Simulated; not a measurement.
# Cu4CaS4, PBE: a self-consistent calculation at fixed positions

Program: an electronic-structure code (development build), plane waves with its own PAW datasets. The cell is a crystal's, with a point defect. It was generated, and needn't be a real material.

## Input

Lengths are in Å, energies in eV and positions fractional. Keys for the starting density, mixing and convergence are left out.

```yaml
crystal:
  lattice:
    - [6.055969, 3.408745, 0.093382]
    - [-2.031554, 3.431085, 0.002051]
    - [0.075603, 0.047571, 6.615448]
  atoms:
    - { symbol: Cu, position: [0.177207, 0.505814, 0.376421] }
    - { symbol: Cu, position: [0.669368, 0.993657, 0.379075] }
    - { symbol: Cu, position: [0.332424, 0.007313, 0.62552] }
    - { symbol: Cu, position: [0.826902, 0.497583, 0.617973] }
    - { symbol: Ca, position: [0.483765, 0.48622, 0.988426] }
    - { symbol: S, position: [0.172129, 0.497727, 0.738094] }
    - { symbol: S, position: [0.674643, 0.993839, 0.752068] }
    - { symbol: S, position: [0.325262, 0.986983, 0.261157] }
    - { symbol: S, position: [0.831871, 0.524743, 0.259218] }
kpoints:
  mp_grid: { grid: [3, 5, 3], shift: [0.5, 0.0, 0.0] }
magnetization:
  spin_polarized: false
scf:
  occupations: { method: fermi_dirac }
  lower_state_search: "off"
hamiltonian:
  pseudopotentials: { kind: paw }
  xc: pbe
total_charge: 2
basis:
  ecutwfc: 420
```

## Result

- Free energy: -31943.9465 eV per cell, -3549.3274 eV per atom (its zero depends on the PAW datasets)
- Energy extrapolated to zero smearing: -31943.7794 eV per cell
- Valence electrons: 108
- k-points at the start of the run: 23
- Spin: not polarised

Electrons near each atom are the smooth valence density's integral over a sphere (radii in Å: Cu 1.40, Ca 1.40, S 1.32). The spheres may overlap, only waves up to 11 Å⁻¹ are summed, and the values aren't ionic charges.

| Atom | Electrons |
|---|---|
| Cu 1 | 18.32 |
| Cu 2 | 18.25 |
| Cu 3 | 18.30 |
| Cu 4 | 18.26 |
| Ca 5 | 8.35 |
| S 6 | 5.14 |
| S 7 | 5.19 |
| S 8 | 5.23 |
| S 9 | 5.09 |

Long-wave Fourier components of the smooth valence density, as its integral over the cell times exp(-iG·r), in electrons:

| h k l | d, Å | Re | Im |
|---|---|---|---|
| 1 0 0 | 6.946 | -9.53 | -1.05 |
| 0 0 1 | 6.614 | -43.6 | 0.55 |
| 1 0 1 | 4.856 | -7.02 | -1.84 |
| 1 0 -1 | 4.726 | -6.53 | -0.09 |
| 0 1 0 | 3.986 | -6.67 | 0.64 |
| 1 -1 0 | 3.491 | -27.8 | 0.22 |
| 2 0 0 | 3.473 | -35.0 | 2.01 |
| 1 1 0 | 3.425 | -29.2 | 1.74 |
| 0 1 1 | 3.416 | -3.30 | -0.55 |
| 0 1 -1 | 3.412 | -7.64 | -0.98 |
| 0 0 2 | 3.307 | -3.54 | 1.33 |
| 2 0 1 | 3.110 | 4.48 | 1.51 |
| 1 -1 1 | 3.103 | 52.0 | 0.64 |
| 1 -1 -1 | 3.072 | -0.91 | -0.10 |

This state isn't known to be the ground state.
